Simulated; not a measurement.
# Sn, a composed functional: a self-consistent calculation at fixed positions

Program: an electronic-structure code (development build), plane waves with its own PAW datasets. The cell is a known structure type with other elements put in, then strained and with its atoms displaced. It was generated, and needn't be a real material.

## Input

Lengths are in Å, energies in eV and positions fractional. Keys for the starting density, mixing and convergence are left out.

```yaml
crystal:
  lattice:
    - [-2.109985, 2.063629, 2.143598]
    - [2.083326, -2.085941, 2.139251]
    - [2.080177, 2.056133, -2.16591]
  atoms:
    - { symbol: Sn, position: [0.027355, 0.070813, 0.972261] }
kpoints:
  mp_grid: { grid: [6, 6, 6], shift: [0.0, 0.5, 0.0] }
magnetization:
  spin_polarized: false
scf:
  occupations: { method: fermi_dirac }
  lower_state_search: "off"
hamiltonian:
  pseudopotentials: { kind: paw }
  xc:
    exchange: { pbe: { weight: 1.0, kappa: 0.819, mu: 0.131 } }
    correlation: pbe
basis:
  ecutwfc: 420
```

## Result

- Free energy: -5946.7879 eV per cell, -5946.7879 eV per atom (its zero depends on the PAW datasets)
- Energy extrapolated to zero smearing: -5946.7728 eV per cell
- Valence electrons: 14
- k-points at the start of the run: 108
- Spin: not polarised

Electrons near each atom are the smooth valence density's integral over a sphere (radii in Å: Sn 1.40). The spheres may overlap, only waves up to 11 Å⁻¹ are summed, and the values aren't ionic charges.

| Atom | Electrons |
|---|---|
| Sn 1 | 11.95 |

Long-wave Fourier components of the smooth valence density, as its integral over the cell times exp(-iG·r), in electrons:

| h k l | d, Å | Re | Im |
|---|---|---|---|
| 1 0 -1 | 3.004 | 7.60 | -2.74 |
| 0 1 -1 | 2.985 | 6.54 | -4.66 |
| 0 1 0 | 2.966 | 7.20 | -3.43 |
| 1 0 0 | 2.953 | 7.83 | -1.36 |
| 1 -1 0 | 2.950 | 7.66 | 2.14 |
| 0 0 1 | 2.907 | 7.72 | 1.36 |
| 1 1 -1 | 2.141 | 4.02 | -4.06 |
| 1 -1 -1 | 2.082 | 5.49 | 0.54 |
| 1 -1 1 | 2.060 | 4.92 | 2.36 |
| 1 1 -2 | 1.738 | 2.44 | -3.53 |
| 2 0 -1 | 1.734 | 3.71 | -2.11 |
| 0 2 -1 | 1.732 | 2.07 | -3.72 |
| 2 -1 -1 | 1.717 | 4.19 | -0.31 |
| 1 1 0 | 1.711 | 3.41 | -2.41 |

This state isn't known to be the ground state.
